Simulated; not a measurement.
# OSnBa3, PBE: a self-consistent calculation at fixed positions

Program: an electronic-structure code (development build), plane waves with its own PAW datasets. The cell is disordered. It was generated, and needn't be a real material.

## Input

Lengths are in Å, energies in eV and positions fractional. Keys for the starting density, mixing and convergence are left out.

```yaml
crystal:
  lattice:
    - [6.317736, -0.618025, -0.191219]
    - [-0.514814, 5.399707, -0.082842]
    - [-1.275867, 0.527993, 5.212836]
  atoms:
    - { symbol: O, position: [0.822082, 0.506378, 0.925019] }
    - { symbol: Sn, position: [0.771314, 0.837967, 0.237905] }
    - { symbol: Ba, position: [0.381229, 0.702968, 0.711399] }
    - { symbol: Ba, position: [0.500975, 0.273517, 0.296067] }
    - { symbol: Ba, position: [0.992552, 0.10579, 0.780812] }
kpoints:
  mp_grid: { grid: [3, 4, 4], shift: [0.5, 0.5, 0.5] }
magnetization:
  spin_polarized: false
scf:
  occupations: { method: fermi_dirac }
  lower_state_search: "off"
hamiltonian:
  pseudopotentials: { kind: paw }
  xc: pbe
basis:
  ecutwfc: 420
```

## Result

- Free energy: -24439.4812 eV per cell, -4887.8962 eV per atom (its zero depends on the PAW datasets)
- Energy extrapolated to zero smearing: -24439.4021 eV per cell
- Valence electrons: 50
- k-points at the start of the run: 24
- Spin: not polarised

Electrons near each atom are the smooth valence density's integral over a sphere (radii in Å: O 0.95, Sn 1.40, Ba 1.40). The spheres may overlap, only waves up to 11 Å⁻¹ are summed, and the values aren't ionic charges.

| Atom | Electrons |
|---|---|
| O 1 | 5.38 |
| Sn 2 | 12.29 |
| Ba 3 | 7.41 |
| Ba 4 | 7.43 |
| Ba 5 | 7.42 |

Long-wave Fourier components of the smooth valence density, as the integral over the cell of the density times exp(-iG·r), in electrons:

| h k l | d, Å | Re | Im |
|---|---|---|---|
| 1 0 0 | 6.019 | -1.26 | 12.7 |
| 0 1 0 | 5.317 | 2.87 | 5.70 |
| 0 0 1 | 5.178 | 3.72 | -2.34 |
| 1 0 -1 | 4.555 | -6.02 | -0.66 |
| 1 -1 0 | 4.369 | 10.1 | 2.59 |
| 0 1 1 | 3.818 | -0.84 | -4.05 |
| 1 -1 -1 | 3.809 | 5.56 | 5.98 |
| 1 1 0 | 3.687 | -1.30 | 1.15 |
| 0 1 -1 | 3.610 | -5.18 | 4.72 |
| 1 0 1 | 3.501 | 14.6 | 10.4 |
| 1 1 -1 | 3.191 | -17.6 | -15.4 |
| 2 0 0 | 3.010 | -3.38 | 9.34 |
| 1 -1 1 | 3.009 | -3.60 | -10.2 |
| 2 0 -1 | 2.958 | -0.23 | -4.04 |

This state isn't known to be the ground state.
